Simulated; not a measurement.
# Ba4Br2Gd2O12, a composed functional +U: a self-consistent calculation at fixed positions

Program: an electronic-structure code (development build), plane waves with its own PAW datasets. The cell is a slab in vacuum. It was generated, and needn't be a real material.

## Input

Lengths are in Å, energies in eV and positions fractional. Keys for the starting density, mixing and convergence are left out.

```yaml
crystal:
  lattice:
    - [6.336833, 0.0, 0.0]
    - [2.853767, 5.597786, 0.0]
    - [0.0, 0.0, 26.35449131]
  atoms:
    - { symbol: Ba, position: [0.341053, 0.385058, 0.37534056] }
    - { symbol: Ba, position: [0.640611, 0.726533, 0.57593081] }
    - { symbol: Ba, position: [0.996498, 0.080034, 0.47357226] }
    - { symbol: Ba, position: [0.272247, 0.43975, 0.67704836] }
    - { symbol: Br, position: [0.667424, 0.727764, 0.42340845] }
    - { symbol: Br, position: [0.956405, 0.099324, 0.62768261] }
    - { symbol: Gd, position: [0.044853, 0.046465, 0.32252567], spin: 7.0 }
    - { symbol: Gd, position: [0.31429, 0.412343, 0.52688768], spin: -7.0 }
    - { symbol: O, position: [0.347084, 0.895564, 0.36986269] }
    - { symbol: O, position: [0.638127, 0.244225, 0.57484705] }
    - { symbol: O, position: [0.486421, 0.581376, 0.47470253] }
    - { symbol: O, position: [0.778777, 0.94137, 0.67387016] }
    - { symbol: O, position: [0.995939, 0.552372, 0.47533743] }
    - { symbol: O, position: [0.267132, 0.939879, 0.67747433] }
    - { symbol: O, position: [0.853467, 0.889023, 0.37514197] }
    - { symbol: O, position: [0.12427, 0.256279, 0.57436349] }
    - { symbol: O, position: [0.8528, 0.392132, 0.37300471] }
    - { symbol: O, position: [0.136507, 0.763089, 0.58022673] }
    - { symbol: O, position: [0.506713, 0.058249, 0.47880133] }
    - { symbol: O, position: [0.752154, 0.438669, 0.67719748] }
kpoints:
  mp_grid: { grid: [3, 3, 1], shift: [0.5, 0.5, 0.0] }
magnetization:
  spin_polarized: true
scf:
  occupations: { method: fermi_dirac }
hamiltonian:
  pseudopotentials: { kind: paw }
  xc: { exchange: { pbe: 0.31, b88: 0.69 }, correlation: lyp }
  hubbard:
    projectors: all-electron-ortho-atomic
    sites: [{ species: Gd, l: f, u_eff: 6.41 }]
efield:
  axis: 3
  dipole_correction: true
basis:
  ecutwfc: 420
```

## Result

- Free energy: -54940.2653 eV per cell, -2747.0133 eV per atom (its zero depends on the PAW datasets)
- Energy extrapolated to zero smearing: -54940.1200 eV per cell
- Valence electrons: 162
- k-points at the start of the run: 5
- Spin: collinear
- Total spin moment of the cell: about 1.8 μB

Electrons near each atom are the smooth valence density's integral over a sphere (radii in Å: Ba 1.40, Br 1.40, Gd 1.40, O 0.95). The spheres may overlap, only waves up to 11 Å⁻¹ are summed, and the values aren't ionic charges. The spin moments are the program's own, from other spheres that don't overlap.

| Atom | Electrons | Spin moment, μB |
|---|---|---|
| Ba 1 | 7.26 | 0.01 |
| Ba 2 | 7.26 | 0.00 |
| Ba 3 | 7.27 | 0.00 |
| Ba 4 | 7.23 | -0.01 |
| Br 5 | 5.68 | 0.06 |
| Br 6 | 5.72 | -0.05 |
| Gd 7 | 15.76 | 6.79 |
| Gd 8 | 15.84 | -6.81 |
| O 9 | 5.56 | -0.04 |
| O 10 | 5.53 | 0.02 |
| O 11 | 5.50 | 0.03 |
| O 12 | 5.32 | 0.41 |
| O 13 | 5.50 | 0.04 |
| O 14 | 5.34 | 0.31 |
| O 15 | 5.48 | -0.03 |
| O 16 | 5.53 | 0.00 |
| O 17 | 5.48 | -0.04 |
| O 18 | 5.49 | -0.03 |
| O 19 | 5.47 | 0.13 |
| O 20 | 5.32 | 0.47 |

Long-wave Fourier components of the smooth valence density, as its integral over the cell times exp(-iG·r), in electrons:

| h k l | d, Å | Re | Im |
|---|---|---|---|
| 0 0 1 | 26.355 | -120 | 2.43 |
| 0 0 2 | 13.177 | 34.0 | -1.72 |
| 0 0 3 | 8.785 | 23.3 | 0.64 |
| 0 0 4 | 6.589 | -19.3 | -5.15 |
| 1 0 0 | 5.646 | 11.1 | -12.7 |
| 0 1 0 | 5.598 | 3.74 | -10.8 |
| 1 0 1 | 5.520 | -3.09 | 0.49 |
| 1 0 -1 | 5.520 | -1.60 | 19.9 |
| 0 1 1 | 5.476 | 5.45 | -4.39 |
| 0 1 -1 | 5.476 | 3.26 | 20.0 |
| 1 1 0 | 5.380 | 11.4 | 0.63 |
| 1 1 1 | 5.272 | -13.1 | -10.0 |
| 1 1 -1 | 5.272 | 6.64 | -0.66 |
| 0 0 5 | 5.271 | -14.7 | 14.7 |

This state isn't known to be the ground state.
